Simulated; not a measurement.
# Nd2Sn6, PBE: a self-consistent calculation at fixed positions

Program: an electronic-structure code (development build), plane waves with its own PAW datasets. The cell matches entry 1523883 of the Crystallography Open Database, at 1.010 times its volume per atom.

## Input

Lengths are in Å, energies in eV and positions fractional. Keys for the starting density, mixing and convergence are left out.

```yaml
crystal:
  lattice:
    - [4.72000407, 0.0, 4.72000407]
    - [0.0, 4.72000407, 0.0]
    - [4.72000407, 0.0, -4.72000407]
  atoms:
    - { symbol: Nd, position: [0.0, 0.0, 0.0], spin: 3.0 }
    - { symbol: Nd, position: [0.5, 0.0, 0.5], spin: -3.0 }
    - { symbol: Sn, position: [0.25, 0.5, 0.75], spin: 0.0 }
    - { symbol: Sn, position: [0.75, 0.5, 0.25], spin: 0.0 }
    - { symbol: Sn, position: [0.0, 0.0, 0.5], spin: 0.0 }
    - { symbol: Sn, position: [0.5, 0.0, 0.0], spin: 0.0 }
    - { symbol: Sn, position: [0.25, 0.5, 0.25], spin: 0.0 }
    - { symbol: Sn, position: [0.75, 0.5, 0.75], spin: 0.0 }
kpoints:
  mp_grid: { grid: [3, 4, 3], shift: [0.0, 0.5, 0.0] }
magnetization:
  spin_polarized: true
scf:
  occupations: { method: fermi_dirac }
hamiltonian:
  pseudopotentials: { kind: paw }
  xc: pbe
basis:
  ecutwfc: 420
```

## Result

- Free energy: -50811.8265 eV per cell, -6351.4783 eV per atom (its zero depends on the PAW datasets)
- Energy extrapolated to zero smearing: -50811.6700 eV per cell
- Valence electrons: 112
- k-points at the start of the run: 18 (the crystal's symmetry wasn't imposed)
- Spin: collinear
- Total spin moment of the cell: about 0.0 μB

Electrons near each atom are the smooth valence density's integral over a sphere (radii in Å: Nd 1.40, Sn 1.40). The spheres may overlap, only waves up to 11 Å⁻¹ are summed, and the values aren't ionic charges. The spin moments are the program's own, from other spheres that don't overlap.

| Atom | Electrons | Spin moment, μB |
|---|---|---|
| Nd 1 | 11.62 | 3.38 |
| Nd 2 | 11.62 | -3.38 |
| Sn 3 | 12.23 | 0.00 |
| Sn 4 | 12.23 | 0.00 |
| Sn 5 | 12.23 | 0.00 |
| Sn 6 | 12.23 | 0.00 |
| Sn 7 | 12.23 | 0.00 |
| Sn 8 | 12.23 | 0.00 |

Long-wave Fourier components of the smooth valence density, as its integral over the cell times exp(-iG·r), in electrons:

| h k l | d, Å | Re | Im |
|---|---|---|---|
| 0 1 0 | 4.720 | -1.92 | 0.00 |
| 1 0 1 | 4.720 | -1.92 | 0.00 |
| 1 0 -1 | 4.720 | -1.92 | 0.00 |
| 0 0 2 | 3.337 | -3.00 | 0.00 |
| 1 1 1 | 3.337 | -3.00 | 0.00 |
| 1 1 -1 | 3.337 | -3.00 | 0.00 |
| 1 -1 1 | 3.337 | -3.00 | 0.00 |
| 1 -1 -1 | 3.337 | -3.00 | 0.00 |
| 2 0 0 | 3.337 | -3.01 | 0.00 |
| 0 1 2 | 2.725 | 56.2 | 0.00 |
| 0 1 -2 | 2.725 | 56.2 | 0.00 |
| 2 1 0 | 2.725 | 56.2 | 0.00 |
| 2 -1 0 | 2.725 | 56.2 | 0.00 |
| 0 2 0 | 2.360 | 47.5 | 0.00 |

This state isn't known to be the ground state. An open f shell has many self-consistent states, and a run often ends in a higher one.
